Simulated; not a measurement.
# V2Te2, r2SCAN: a self-consistent calculation at fixed positions

Program: an electronic-structure code (development build), plane waves with its own PAW datasets. The cell is a known structure type with other elements put in, at an estimated volume. It was generated, and needn't be a real material.

## Input

Lengths are in Å, energies in eV and positions fractional. Keys for the starting density, mixing and convergence are left out.

```yaml
crystal:
  lattice:
    - [5.96989362, 2.98494681, 2.98494681]
    - [2.98494681, 5.96989362, 2.98494681]
    - [2.98494681, 2.98494681, 5.96989362]
  atoms:
    - { symbol: V, position: [0.0, 0.0, 0.0], spin: 3.0 }
    - { symbol: V, position: [0.5, 0.5, 0.5], spin: -3.0 }
    - { symbol: Te, position: [0.25, 0.25, 0.25] }
    - { symbol: Te, position: [0.75, 0.75, 0.75] }
kpoints:
  mp_grid: { grid: [5, 5, 5], shift: [0.0, 0.0, 0.0] }
magnetization:
  spin_polarized: true
scf:
  occupations: { method: gaussian, width: 0.0219 }
hamiltonian:
  pseudopotentials: { kind: paw }
  xc: r2scan
basis:
  ecutwfc: 500
```

## Result

- Free energy: -19825.5500 eV per cell, -4956.3875 eV per atom (its zero depends on the PAW datasets)
- Energy extrapolated to zero smearing: -19825.5500 eV per cell
- Valence electrons: 58
- k-points at the start of the run: 19
- Spin: collinear
- Total spin moment of the cell: about 0.0 μB

Electrons near each atom are the smooth valence density's integral over a sphere (radii in Å: V 1.40, Te 1.40). The spheres may overlap, only waves up to 11 Å⁻¹ are summed, and the values aren't ionic charges. The spin moments are the program's own, from other spheres that don't overlap.

| Atom | Electrons | Spin moment, μB |
|---|---|---|
| V 1 | 11.67 | 2.80 |
| V 2 | 11.67 | -2.80 |
| Te 3 | 14.21 | 0.00 |
| Te 4 | 14.21 | 0.00 |

Long-wave Fourier components of the smooth valence density, as the integral over the cell of the density times exp(-iG·r), in electrons:

| h k l | d, Å | Re | Im |
|---|---|---|---|
| 0 1 1 | 3.447 | -2.89 | 0.00 |
| 1 0 1 | 3.447 | -2.89 | 0.00 |
| 1 1 0 | 3.447 | -2.89 | 0.00 |
| 2 2 2 | 3.447 | -2.86 | 0.00 |
| 1 2 1 | 2.985 | 35.3 | 0.00 |
| 1 1 2 | 2.985 | 35.3 | 0.00 |
| 2 1 1 | 2.985 | 35.3 | 0.00 |
| 0 1 -1 | 2.111 | 25.2 | 0.00 |
| 1 0 -1 | 2.111 | 25.2 | 0.00 |
| 1 -1 0 | 2.111 | 25.2 | 0.00 |
| 2 3 3 | 2.111 | 25.2 | 0.00 |
| 3 3 2 | 2.111 | 25.2 | 0.00 |
| 3 2 3 | 2.111 | 25.2 | 0.00 |
| 1 3 2 | 1.800 | 0.03 | 0.00 |

This state isn't known to be the ground state.
